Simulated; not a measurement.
# Sr4Br4Fe4, r2SCAN: a self-consistent calculation at fixed positions

Program: an electronic-structure code (development build), plane waves with its own PAW datasets. The cell is a known structure type with other elements put in, at an estimated volume. It was generated, and needn't be a real material.

## Input

Lengths are in Å, energies in eV and positions fractional. Keys for the starting density, mixing and convergence are left out.

```yaml
crystal:
  lattice:
    - [7.176278, 0.0, 0.0]
    - [0.0, 7.176278, 0.0]
    - [0.0, 0.0, 7.176278]
  atoms:
    - { symbol: Sr, position: [0.0, 0.0, 0.0] }
    - { symbol: Sr, position: [0.5, 0.0, 0.5] }
    - { symbol: Sr, position: [0.5, 0.5, 0.0] }
    - { symbol: Sr, position: [0.0, 0.5, 0.5] }
    - { symbol: Br, position: [0.374, 0.374, 0.374] }
    - { symbol: Br, position: [0.126, 0.626, 0.874] }
    - { symbol: Br, position: [0.874, 0.126, 0.626] }
    - { symbol: Br, position: [0.626, 0.874, 0.126] }
    - { symbol: Fe, position: [0.62, 0.62, 0.62] }
    - { symbol: Fe, position: [0.88, 0.38, 0.12] }
    - { symbol: Fe, position: [0.12, 0.88, 0.38] }
    - { symbol: Fe, position: [0.38, 0.12, 0.88] }
kpoints:
  mp_grid: { grid: [3, 3, 3], shift: [0.5, 0.5, 0.5] }
magnetization:
  spin_polarized: false
scf:
  occupations: { method: fermi_dirac }
  lower_state_search: "off"
hamiltonian:
  pseudopotentials: { kind: paw }
  xc: r2scan
basis:
  ecutwfc: 500
```

## Result

- Free energy: -43324.8063 eV per cell, -3610.4005 eV per atom (its zero depends on the PAW datasets)
- Energy extrapolated to zero smearing: -43324.3105 eV per cell
- Valence electrons: 132
- k-points at the start of the run: 4
- Spin: not polarised

Electrons near each atom are the smooth valence density's integral over a sphere (radii in Å: Sr 1.40, Br 1.40, Fe 1.40). The spheres may overlap, only waves up to 11 Å⁻¹ are summed, and the values aren't ionic charges.

| Atom | Electrons |
|---|---|
| Sr 1 | 8.08 |
| Sr 2 | 8.08 |
| Sr 3 | 8.08 |
| Sr 4 | 8.08 |
| Br 5 | 6.13 |
| Br 6 | 6.13 |
| Br 7 | 6.13 |
| Br 8 | 6.13 |
| Fe 9 | 15.14 |
| Fe 10 | 15.14 |
| Fe 11 | 15.14 |
| Fe 12 | 15.14 |

Long-wave Fourier components of the smooth valence density, as its integral over the cell times exp(-iG·r), in electrons:

| h k l | d, Å | Re | Im |
|---|---|---|---|
| 0 1 1 | 5.074 | 0.00 | -17.9 |
| 0 1 -1 | 5.074 | 0.00 | -17.9 |
| 1 0 1 | 5.074 | 0.00 | -17.9 |
| 1 0 -1 | 5.074 | 0.00 | 17.9 |
| 1 1 0 | 5.074 | 0.00 | -17.9 |
| 1 -1 0 | 5.074 | 0.00 | -17.9 |
| 1 1 1 | 4.143 | -1.45 | -10.4 |
| 1 1 -1 | 4.143 | -1.45 | 10.4 |
| 1 -1 1 | 4.143 | -1.45 | 10.4 |
| 1 -1 -1 | 4.143 | -1.45 | -10.4 |
| 0 0 2 | 3.588 | 25.1 | 0.00 |
| 0 2 0 | 3.588 | 25.1 | 0.00 |
| 2 0 0 | 3.588 | 25.1 | 0.00 |
| 0 1 2 | 3.209 | 0.00 | 25.4 |

This state isn't known to be the ground state.
